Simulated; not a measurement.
# As2O6Ba6Si2, a composed functional: a self-consistent calculation at fixed positions

Program: an electronic-structure code (development build), plane waves with its own PAW datasets. The cell is a known structure type with other elements put in, at an estimated volume. It was generated, and needn't be a real material.

## Input

Lengths are in Å, energies in eV and positions fractional. Keys for the starting density, mixing and convergence are left out.

```yaml
crystal:
  lattice:
    - [5.679172, 0.0, 0.0]
    - [-2.839586, 4.918309, 0.0]
    - [0.0, 0.0, 13.978077]
  atoms:
    - { symbol: As, position: [0.0, 0.0, 0.0] }
    - { symbol: As, position: [0.0, 0.0, 0.5] }
    - { symbol: O, position: [0.5225, 0.045, 0.25] }
    - { symbol: O, position: [0.4775, 0.5225, 0.75] }
    - { symbol: O, position: [0.955, 0.4775, 0.25] }
    - { symbol: O, position: [0.4775, 0.955, 0.75] }
    - { symbol: O, position: [0.5225, 0.4775, 0.25] }
    - { symbol: O, position: [0.045, 0.5225, 0.75] }
    - { symbol: Ba, position: [0.33333, 0.66667, 0.09945] }
    - { symbol: Ba, position: [0.66666, 0.33333, 0.59945] }
    - { symbol: Ba, position: [0.33333, 0.66667, 0.40055] }
    - { symbol: Ba, position: [0.66667, 0.33334, 0.90055] }
    - { symbol: Si, position: [0.33333, 0.66667, 0.75] }
    - { symbol: Si, position: [0.66666, 0.33333, 0.25] }
    - { symbol: Ba, position: [0.0, 0.0, 0.25] }
    - { symbol: Ba, position: [0.0, 0.0, 0.75] }
kpoints:
  mp_grid: { grid: [4, 4, 2], shift: [0.0, 0.0, 0.0] }
magnetization:
  spin_polarized: false
scf:
  occupations: { method: fermi_dirac }
  lower_state_search: "off"
hamiltonian:
  pseudopotentials: { kind: paw }
  xc:
    exchange: { pbe: { weight: 1.0, kappa: 0.622, mu: 0.265 } }
    correlation: pbe
basis:
  ecutwfc: 420
```

## Result

- Free energy: -50375.8620 eV per cell, -3148.4914 eV per atom (its zero depends on the PAW datasets)
- Energy extrapolated to zero smearing: -50375.7351 eV per cell
- Valence electrons: 134
- k-points at the start of the run: 8
- Spin: not polarised

Electrons near each atom are the smooth valence density's integral over a sphere (radii in Å: As 1.40, O 0.95, Ba 1.40, Si 1.40). The spheres may overlap, only waves up to 11 Å⁻¹ are summed, and the values aren't ionic charges.

| Atom | Electrons |
|---|---|
| As 1 | 13.92 |
| As 2 | 13.92 |
| O 3 | 5.98 |
| O 4 | 5.98 |
| O 5 | 5.98 |
| O 6 | 5.98 |
| O 7 | 5.98 |
| O 8 | 5.98 |
| Ba 9 | 7.35 |
| Ba 10 | 7.35 |
| Ba 11 | 7.35 |
| Ba 12 | 7.35 |
| Si 13 | 9.63 |
| Si 14 | 9.63 |
| Ba 15 | 7.38 |
| Ba 16 | 7.38 |

Long-wave Fourier components of the smooth valence density, as its integral over the cell times exp(-iG·r), in electrons:

| h k l | d, Å | Re | Im |
|---|---|---|---|
| 0 0 2 | 6.989 | -18.3 | 0.00 |
| 0 1 0 | 4.918 | 12.4 | 0.00 |
| 1 0 0 | 4.918 | 12.4 | 0.00 |
| 1 -1 0 | 4.918 | 12.4 | 0.00 |
| 0 1 1 | 4.639 | 2.32 | 0.00 |
| 0 1 -1 | 4.639 | -2.32 | 0.00 |
| 1 0 1 | 4.639 | -2.32 | 0.00 |
| 1 0 -1 | 4.639 | 2.32 | 0.00 |
| 1 -1 1 | 4.639 | 2.32 | 0.00 |
| 1 -1 -1 | 4.639 | -2.32 | 0.00 |
| 0 1 2 | 4.022 | 22.7 | 0.00 |
| 0 1 -2 | 4.022 | 22.7 | 0.00 |
| 1 0 2 | 4.022 | 22.7 | 0.00 |
| 1 0 -2 | 4.022 | 22.7 | 0.00 |

This state isn't known to be the ground state.
